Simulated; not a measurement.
# O6W, r2SCAN: a self-consistent calculation at fixed positions

Program: an electronic-structure code (development build), plane waves with its own PAW datasets. The system is an isolated atom, molecule or cluster in a periodic box.

## Input

Lengths are in Å, energies in eV and positions fractional. Keys for the starting density, mixing and convergence are left out.

```yaml
crystal:
  lattice:
    - [14.745938, 0.0, 0.0]
    - [0.0, 14.745938, 0.0]
    - [0.0, 0.0, 14.745938]
  atoms:
    - { symbol: O, position: [0.5, 0.5, 0.5] }
    - { symbol: W, position: [0.5, 0.5, 0.618762781], spin: 1 }
    - { symbol: O, position: [0.5, 0.618762781, 0.618762781] }
    - { symbol: O, position: [0.5, 0.381237219, 0.618762781] }
    - { symbol: O, position: [0.381237219, 0.5, 0.618762781] }
    - { symbol: O, position: [0.618762781, 0.5, 0.618762781] }
    - { symbol: O, position: [0.5, 0.5, 0.737525562] }
kpoints:
  mp_grid: { grid: [1, 1, 1], shift: [0.0, 0.0, 0.0] }
magnetization:
  spin_polarized: true
scf:
  occupations: { method: fermi_dirac }
hamiltonian:
  pseudopotentials: { kind: paw }
  xc: r2scan
basis:
  ecutwfc: 500
```

## Result

- Free energy: -13789.4986 eV per cell, -1969.9284 eV per atom (its zero depends on the PAW datasets)
- Energy extrapolated to zero smearing: -13789.4805 eV per cell
- Valence electrons: 50
- k-points at the start of the run: 1 (the crystal's symmetry wasn't imposed)
- Spin: collinear
- Total spin moment of the cell: about 6.0 μB

Electrons near each atom are the smooth valence density's integral over a sphere (radii in Å: O 0.95, W 1.40). The spheres may overlap, only waves up to 11 Å⁻¹ are summed, and the values aren't ionic charges. The spin moments are the program's own, from other spheres that don't overlap.

| Atom | Electrons | Spin moment, μB |
|---|---|---|
| O 1 | 5.55 | 0.89 |
| W 2 | 15.74 | -0.09 |
| O 3 | 5.55 | 0.89 |
| O 4 | 5.55 | 0.89 |
| O 5 | 5.55 | 0.89 |
| O 6 | 5.55 | 0.89 |
| O 7 | 5.55 | 0.89 |

Long-wave Fourier components of the smooth valence density, as its integral over the cell times exp(-iG·r), in electrons:

| h k l | d, Å | Re | Im |
|---|---|---|---|
| 0 0 1 | 14.746 | -33.7 | 31.1 |
| 0 1 0 | 14.746 | -45.8 | 0.00 |
| 1 0 0 | 14.746 | -45.8 | 0.00 |
| 0 1 1 | 10.427 | 30.7 | -28.4 |
| 0 1 -1 | 10.427 | 30.7 | 28.4 |
| 1 0 1 | 10.427 | 30.7 | -28.4 |
| 1 0 -1 | 10.427 | 30.7 | 28.4 |
| 1 1 0 | 10.427 | 41.8 | 0.00 |
| 1 -1 0 | 10.427 | 41.8 | 0.00 |
| 1 1 1 | 8.514 | -27.9 | 25.7 |
| 1 1 -1 | 8.514 | -27.9 | -25.7 |
| 1 -1 1 | 8.514 | -27.8 | 25.7 |
| 1 -1 -1 | 8.514 | -27.9 | -25.7 |
| 0 0 2 | 7.373 | 2.80 | -35.7 |

This state isn't known to be the ground state.
